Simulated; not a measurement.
# Cl6Pt2, a composed functional: a self-consistent calculation at fixed positions

Program: an electronic-structure code (development build), plane waves with its own PAW datasets. The cell is a known structure type with other elements put in, at an estimated volume. It was generated, and needn't be a real material.

## Input

Lengths are in Å, energies in eV and positions fractional. Keys for the starting density, mixing and convergence are left out.

```yaml
crystal:
  lattice:
    - [7.01777, 0.0, 0.0]
    - [-3.508885, 6.077567, 0.0]
    - [0.0, 0.0, 4.00608]
  atoms:
    - { symbol: Cl, position: [0.3877, 0.3019, 0.25] }
    - { symbol: Cl, position: [0.0858, 0.3877, 0.75] }
    - { symbol: Cl, position: [0.6981, 0.0858, 0.25] }
    - { symbol: Cl, position: [0.6123, 0.6981, 0.75] }
    - { symbol: Cl, position: [0.9142, 0.6123, 0.25] }
    - { symbol: Cl, position: [0.3019, 0.9142, 0.75] }
    - { symbol: Pt, position: [0.3333, 0.6667, 0.25] }
    - { symbol: Pt, position: [0.6666, 0.3333, 0.75] }
kpoints:
  mp_grid: { grid: [3, 3, 5], shift: [0.0, 0.0, 0.0] }
magnetization:
  spin_polarized: false
scf:
  occupations: { method: cold, width: 0.0305 }
  lower_state_search: "off"
hamiltonian:
  pseudopotentials: { kind: paw }
  xc: { exchange: r2scan, correlation: pbesol }
basis:
  ecutwfc: 500
```

## Result

- Free energy: -31616.7306 eV per cell, -3952.0913 eV per atom (its zero depends on the PAW datasets)
- Energy extrapolated to zero smearing: -31616.7300 eV per cell
- Valence electrons: 78
- k-points at the start of the run: 15
- Spin: not polarised

Electrons near each atom are the smooth valence density's integral over a sphere (radii in Å: Cl 1.28, Pt 1.40). The spheres may overlap, only waves up to 11 Å⁻¹ are summed, and the values aren't ionic charges.

| Atom | Electrons |
|---|---|
| Cl 1 | 6.11 |
| Cl 2 | 6.11 |
| Cl 3 | 6.11 |
| Cl 4 | 6.11 |
| Cl 5 | 6.11 |
| Cl 6 | 6.11 |
| Pt 7 | 16.43 |
| Pt 8 | 16.43 |

Long-wave Fourier components of the smooth valence density, as the integral over the cell of the density times exp(-iG·r), in electrons:

| h k l | d, Å | Re | Im |
|---|---|---|---|
| 1 0 0 | 6.078 | -18.1 | 0.00 |
| 1 -1 0 | 6.078 | -18.1 | 0.00 |
| 0 1 0 | 6.078 | -18.1 | 0.00 |
| 2 -1 0 | 3.509 | 14.8 | 0.02 |
| 1 1 0 | 3.509 | 14.8 | 0.01 |
| 1 -2 0 | 3.509 | 14.8 | 0.01 |
| 1 0 1 | 3.345 | -13.9 | -0.01 |
| 1 0 -1 | 3.345 | 13.9 | 0.01 |
| 1 -1 1 | 3.345 | 13.9 | 0.01 |
| 1 -1 -1 | 3.345 | -13.9 | -0.01 |
| 0 1 1 | 3.345 | 13.9 | 0.00 |
| 0 1 -1 | 3.345 | -13.9 | 0.00 |
| 2 0 0 | 3.039 | -11.9 | -0.01 |
| 2 -2 0 | 3.039 | -11.9 | -0.01 |

This state isn't known to be the ground state.
